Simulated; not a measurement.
# Cs4Tl2Sb2, PBE: a self-consistent calculation at fixed positions

Program: an electronic-structure code (development build), plane waves with its own PAW datasets. The cell is a known structure type with other elements put in, at an estimated volume. It was generated, and needn't be a real material.

## Input

Lengths are in Å, energies in eV and positions fractional. Keys for the starting density, mixing and convergence are left out.

```yaml
crystal:
  lattice:
    - [5.641397, 4.479615, 0.0]
    - [5.641397, -4.479615, 0.0]
    - [0.0, 0.0, -6.786968]
  atoms:
    - { symbol: Cs, position: [0.6822, 0.9744, 0.76] }
    - { symbol: Cs, position: [0.3178, 0.0256, 0.26] }
    - { symbol: Cs, position: [0.9744, 0.6822, 0.24] }
    - { symbol: Cs, position: [0.0256, 0.3178, 0.74] }
    - { symbol: Tl, position: [0.5023, 0.5023, 0.0] }
    - { symbol: Tl, position: [0.4977, 0.4977, 0.5] }
    - { symbol: Sb, position: [0.237, 0.763, 0.75] }
    - { symbol: Sb, position: [0.763, 0.237, 0.25] }
kpoints:
  mp_grid: { grid: [3, 3, 3], shift: [0.0, 0.0, 0.0] }
magnetization:
  spin_polarized: false
scf:
  occupations: { method: fermi_dirac, width: 0.024 }
  lower_state_search: "off"
hamiltonian:
  pseudopotentials: { kind: paw }
  xc: pbe
basis:
  ecutwfc: 420
```

## Result

- Free energy: -58541.1795 eV per cell, -7317.6474 eV per atom (its zero depends on the PAW datasets)
- Energy extrapolated to zero smearing: -58541.1599 eV per cell
- Valence electrons: 92
- k-points at the start of the run: 8
- Spin: not polarised

Electrons near each atom are the smooth valence density's integral over a sphere (radii in Å: Cs 1.40, Tl 1.40, Sb 1.40). The spheres may overlap, only waves up to 11 Å⁻¹ are summed, and the values aren't ionic charges.

| Atom | Electrons |
|---|---|
| Cs 1 | 6.69 |
| Cs 2 | 6.69 |
| Cs 3 | 6.69 |
| Cs 4 | 6.69 |
| Tl 5 | 11.32 |
| Tl 6 | 11.32 |
| Sb 7 | 13.10 |
| Sb 8 | 13.10 |

Long-wave Fourier components of the smooth valence density, as its integral over the cell times exp(-iG·r), in electrons:

| h k l | d, Å | Re | Im |
|---|---|---|---|
| 0 1 0 | 7.016 | -12.4 | 0.00 |
| 1 0 0 | 7.016 | -12.4 | 0.00 |
| 1 1 0 | 5.641 | 33.1 | 0.00 |
| 0 1 1 | 4.878 | -15.6 | 1.06 |
| 0 1 -1 | 4.878 | 15.6 | 1.06 |
| 1 0 1 | 4.878 | 15.6 | 1.06 |
| 1 0 -1 | 4.878 | -15.6 | 1.06 |
| 1 -1 0 | 4.480 | -9.49 | 0.00 |
| 1 1 1 | 4.338 | 0.00 | 0.49 |
| 1 1 -1 | 4.338 | 0.00 | 0.49 |
| 1 -1 1 | 3.739 | -13.0 | 0.00 |
| 1 -1 -1 | 3.739 | 13.0 | 0.00 |
| 0 2 0 | 3.508 | -1.41 | 0.00 |
| 2 0 0 | 3.508 | -1.41 | 0.00 |

This state isn't known to be the ground state.
